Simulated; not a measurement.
# O2, CAM-B3LYP: a self-consistent calculation at fixed positions

Program: an electronic-structure code (development build), plane waves with its own PAW datasets. The system is an isolated atom, molecule or cluster in a periodic box.

## Input

Lengths are in Å, energies in eV and positions fractional. Keys for the starting density, mixing and convergence are left out.

```yaml
crystal:
  lattice:
    - [11.088203, 0.0, 0.0]
    - [0.0, 11.088203, 0.0]
    - [0.0, 0.0, 11.088203]
  atoms:
    - { symbol: O, position: [0.5, 0.5, 0.444088765], spin: 2.0 }
    - { symbol: O, position: [0.5, 0.5, 0.555911235], spin: 2.0 }
kpoints:
  mp_grid: { grid: [1, 1, 1], shift: [0, 0, 0] }
magnetization:
  spin_polarized: true
scf:
  occupations: { method: gaussian, width: 0.0681 }
hamiltonian:
  pseudopotentials: { kind: paw }
  xc: cam_b3lyp
basis:
  ecutwfc: 420
```

## Result

- Free energy: -1132.4884 eV per cell, -566.2442 eV per atom (its zero depends on the PAW datasets)
- Energy extrapolated to zero smearing: -1132.4884 eV per cell
- Valence electrons: 12
- k-points at the start of the run: 1
- Spin: collinear
- Total spin moment of the cell: about 2.0 μB

Electrons near each atom are the smooth valence density's integral over a sphere (radii in Å: O 0.95). The spheres may overlap, only waves up to 11 Å⁻¹ are summed, and the values aren't ionic charges. The spin moments are the program's own, from other spheres that don't overlap.

| Atom | Electrons | Spin moment, μB |
|---|---|---|
| O 1 | 5.79 | 0.60 |
| O 2 | 5.79 | 0.60 |

Long-wave Fourier components of the smooth valence density, as its integral over the cell times exp(-iG·r), in electrons:

| h k l | d, Å | Re | Im |
|---|---|---|---|
| 0 0 1 | 11.088 | -10.9 | 0.00 |
| 0 1 0 | 11.088 | -11.7 | 0.00 |
| 1 0 0 | 11.088 | -11.7 | 0.00 |
| 0 1 1 | 7.840 | 10.6 | 0.00 |
| 0 1 -1 | 7.840 | 10.6 | 0.00 |
| 1 0 1 | 7.840 | 10.6 | 0.00 |
| 1 0 -1 | 7.840 | 10.6 | 0.00 |
| 1 1 0 | 7.840 | 11.4 | 0.00 |
| 1 -1 0 | 7.840 | 11.4 | 0.00 |
| 1 1 1 | 6.402 | -10.4 | 0.00 |
| 1 1 -1 | 6.402 | -10.4 | 0.00 |
| 1 -1 1 | 6.402 | -10.4 | 0.00 |
| 1 -1 -1 | 6.402 | -10.4 | 0.00 |
| 0 0 2 | 5.544 | 8.15 | 0.00 |

This state isn't known to be the ground state.
